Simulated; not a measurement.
# Ag2InSc, PBE: a self-consistent calculation at fixed positions

Program: an electronic-structure code (development build), plane waves with its own PAW datasets. The cell is a crystal's, with a point defect. It was generated, and needn't be a real material.

## Input

Lengths are in Å, energies in eV and positions fractional. Keys for the starting density, mixing and convergence are left out.

```yaml
crystal:
  lattice:
    - [0.13939, 3.441188, 3.407899]
    - [3.290743, 0.121286, 3.426003]
    - [3.36151, 3.530059, 0.050518]
  atoms:
    - { symbol: Ag, position: [0.449062, 0.521007, 0.560127] }
    - { symbol: In, position: [0.985341, 0.002092, 0.043776] }
    - { symbol: Ag, position: [0.208967, 0.363203, 0.217635] }
    - { symbol: Sc, position: [0.790247, 0.704889, 0.725769] }
kpoints:
  mp_grid: { grid: [5, 5, 5], shift: [0.0, 0.0, 0.0] }
magnetization:
  spin_polarized: false
scf:
  occupations: { method: fermi_dirac }
  lower_state_search: "off"
hamiltonian:
  pseudopotentials: { kind: paw }
  xc: pbe
basis:
  ecutwfc: 420
```

## Result

- Free energy: -22914.3240 eV per cell, -5728.5810 eV per atom (its zero depends on the PAW datasets)
- Energy extrapolated to zero smearing: -22914.2990 eV per cell
- Valence electrons: 62
- k-points at the start of the run: 63
- Spin: not polarised

Electrons near each atom are the smooth valence density's integral over a sphere (radii in Å: Ag 1.40, In 1.40, Sc 1.40). The spheres may overlap, only waves up to 11 Å⁻¹ are summed, and the values aren't ionic charges.

| Atom | Electrons |
|---|---|
| Ag 1 | 18.21 |
| In 2 | 11.75 |
| Ag 3 | 18.28 |
| Sc 4 | 9.71 |

Long-wave Fourier components of the smooth valence density, as the integral over the cell of the density times exp(-iG·r), in electrons:

| h k l | d, Å | Re | Im |
|---|---|---|---|
| 1 1 1 | 3.995 | -0.34 | 7.81 |
| 0 0 1 | 3.915 | -3.06 | -3.95 |
| 0 1 0 | 3.806 | -17.1 | -2.04 |
| 1 0 0 | 3.776 | 0.82 | -10.6 |
| 1 0 1 | 3.420 | 2.74 | -7.74 |
| 1 1 0 | 3.391 | 2.54 | 9.01 |
| 0 1 1 | 3.251 | 1.69 | -5.24 |
| 1 1 2 | 2.434 | 29.6 | -7.22 |
| 2 1 1 | 2.418 | 31.9 | 0.46 |
| 0 1 -1 | 2.398 | 27.1 | -3.47 |
| 1 2 1 | 2.371 | 25.7 | -10.6 |
| 1 0 -1 | 2.324 | 27.5 | 7.13 |
| 1 -1 0 | 2.286 | 24.1 | 10.5 |
| 2 1 2 | 2.098 | -2.41 | -4.00 |

This state isn't known to be the ground state.
